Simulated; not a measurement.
# Sb, r2SCAN: a self-consistent calculation at fixed positions

Program: an electronic-structure code (development build), plane waves with its own PAW datasets. The system is an isolated atom, molecule or cluster in a periodic box.

## Input

Lengths are in Å, energies in eV and positions fractional. Keys for the starting density, mixing and convergence are left out.

```yaml
crystal:
  lattice:
    - [10.994371, 0.0, 0.0]
    - [0.0, 10.077377, 0.0]
    - [0.0, 0.0, 11.763796]
  atoms:
    - { symbol: Sb, position: [0.242459, 0.160646, 0.980246] }
kpoints:
  mp_grid: { grid: [1, 1, 1], shift: [0.0, 0.0, 0.0] }
magnetization:
  spin_polarized: false
scf:
  occupations: { method: fermi_dirac }
  lower_state_search: "off"
hamiltonian:
  pseudopotentials: { kind: paw }
  xc: r2scan
basis:
  ecutwfc: 500
```

## Result

- Free energy: -6495.0019 eV per cell, -6495.0019 eV per atom (its zero depends on the PAW datasets)
- Energy extrapolated to zero smearing: -6494.7939 eV per cell
- Valence electrons: 15
- k-points at the start of the run: 1
- Spin: not polarised

Electrons near each atom are the smooth valence density's integral over a sphere (radii in Å: Sb 1.40). The spheres may overlap, only waves up to 11 Å⁻¹ are summed, and the values aren't ionic charges.

| Atom | Electrons |
|---|---|
| Sb 1 | 12.78 |

Long-wave Fourier components of the smooth valence density, as its integral over the cell times exp(-iG·r), in electrons:

| h k l | d, Å | Re | Im |
|---|---|---|---|
| 0 0 1 | 11.764 | 14.2 | 1.77 |
| 1 0 0 | 10.994 | 0.68 | -14.2 |
| 0 1 0 | 10.077 | 7.51 | -11.9 |
| 1 0 1 | 8.032 | 2.33 | -13.4 |
| 1 0 -1 | 8.032 | -1.05 | -13.6 |
| 0 1 1 | 7.653 | 8.56 | -10.5 |
| 0 1 -1 | 7.653 | 5.72 | -12.2 |
| 1 1 0 | 7.429 | -11.0 | -7.68 |
| 1 -1 0 | 7.429 | 11.7 | -6.61 |
| 1 1 1 | 6.281 | -9.59 | -8.63 |
| 1 1 -1 | 6.281 | -11.4 | -6.01 |
| 1 -1 1 | 6.281 | 11.9 | -4.90 |
| 1 -1 -1 | 6.281 | 10.4 | -7.69 |
| 0 0 2 | 5.882 | 12.3 | 3.11 |

This state isn't known to be the ground state.
